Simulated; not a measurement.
# Y2Ag2In4, r2SCAN: a self-consistent calculation at fixed positions

Program: an electronic-structure code (development build), plane waves with its own PAW datasets. The cell is a known structure type with other elements put in, at an estimated volume. It was generated, and needn't be a real material.

## Input

Lengths are in Å, energies in eV and positions fractional. Keys for the starting density, mixing and convergence are left out.

```yaml
crystal:
  lattice:
    - [4.08125, 0.0, 0.0]
    - [-2.040625, 3.534469, 0.0]
    - [0.0, 0.0, 14.435839]
  atoms:
    - { symbol: "Y", position: [0.0, 0.0, 0.0] }
    - { symbol: "Y", position: [0.0, 0.0, 0.5] }
    - { symbol: Ag, position: [0.3333, 0.6667, 0.25] }
    - { symbol: Ag, position: [0.6666, 0.3333, 0.75] }
    - { symbol: In, position: [0.3333, 0.6667, 0.0834] }
    - { symbol: In, position: [0.6666, 0.3333, 0.5834] }
    - { symbol: In, position: [0.3333, 0.6667, 0.4166] }
    - { symbol: In, position: [0.6667, 0.3334, 0.9166] }
kpoints:
  mp_grid: { grid: [5, 5, 2], shift: [0.0, 0.0, 0.5] }
magnetization:
  spin_polarized: false
scf:
  occupations: { method: fermi_dirac }
  lower_state_search: "off"
hamiltonian:
  pseudopotentials: { kind: paw }
  xc: r2scan
basis:
  ecutwfc: 500
```

## Result

- Free energy: -45364.3416 eV per cell, -5670.5427 eV per atom (its zero depends on the PAW datasets)
- Energy extrapolated to zero smearing: -45364.2486 eV per cell
- Valence electrons: 112
- k-points at the start of the run: 25
- Spin: not polarised

Electrons near each atom are the smooth valence density's integral over a sphere (radii in Å: Y 1.40, Ag 1.40, In 1.40). The spheres may overlap, only waves up to 11 Å⁻¹ are summed, and the values aren't ionic charges.

| Atom | Electrons |
|---|---|
| Y 1 | 9.47 |
| Y 2 | 9.47 |
| Ag 3 | 18.16 |
| Ag 4 | 18.16 |
| In 5 | 11.90 |
| In 6 | 11.90 |
| In 7 | 11.90 |
| In 8 | 11.90 |

Long-wave Fourier components of the smooth valence density, as its integral over the cell times exp(-iG·r), in electrons:

| h k l | d, Å | Re | Im |
|---|---|---|---|
| 0 0 2 | 7.218 | 6.95 | 0.00 |
| 0 0 4 | 3.609 | 24.0 | 0.00 |
| 0 1 0 | 3.534 | -18.9 | 0.00 |
| 1 0 0 | 3.534 | -18.9 | -0.01 |
| 1 -1 0 | 3.534 | -18.9 | -0.01 |
| 0 1 1 | 3.433 | 38.4 | 0.00 |
| 0 1 -1 | 3.433 | -38.4 | 0.00 |
| 1 0 1 | 3.433 | -38.4 | -0.01 |
| 1 0 -1 | 3.433 | 38.4 | 0.01 |
| 1 -1 1 | 3.433 | 38.4 | 0.01 |
| 1 -1 -1 | 3.433 | -38.4 | -0.01 |
| 0 1 2 | 3.174 | 16.3 | 0.00 |
| 0 1 -2 | 3.174 | 16.3 | 0.00 |
| 1 0 2 | 3.174 | 16.3 | 0.01 |

This state isn't known to be the ground state.
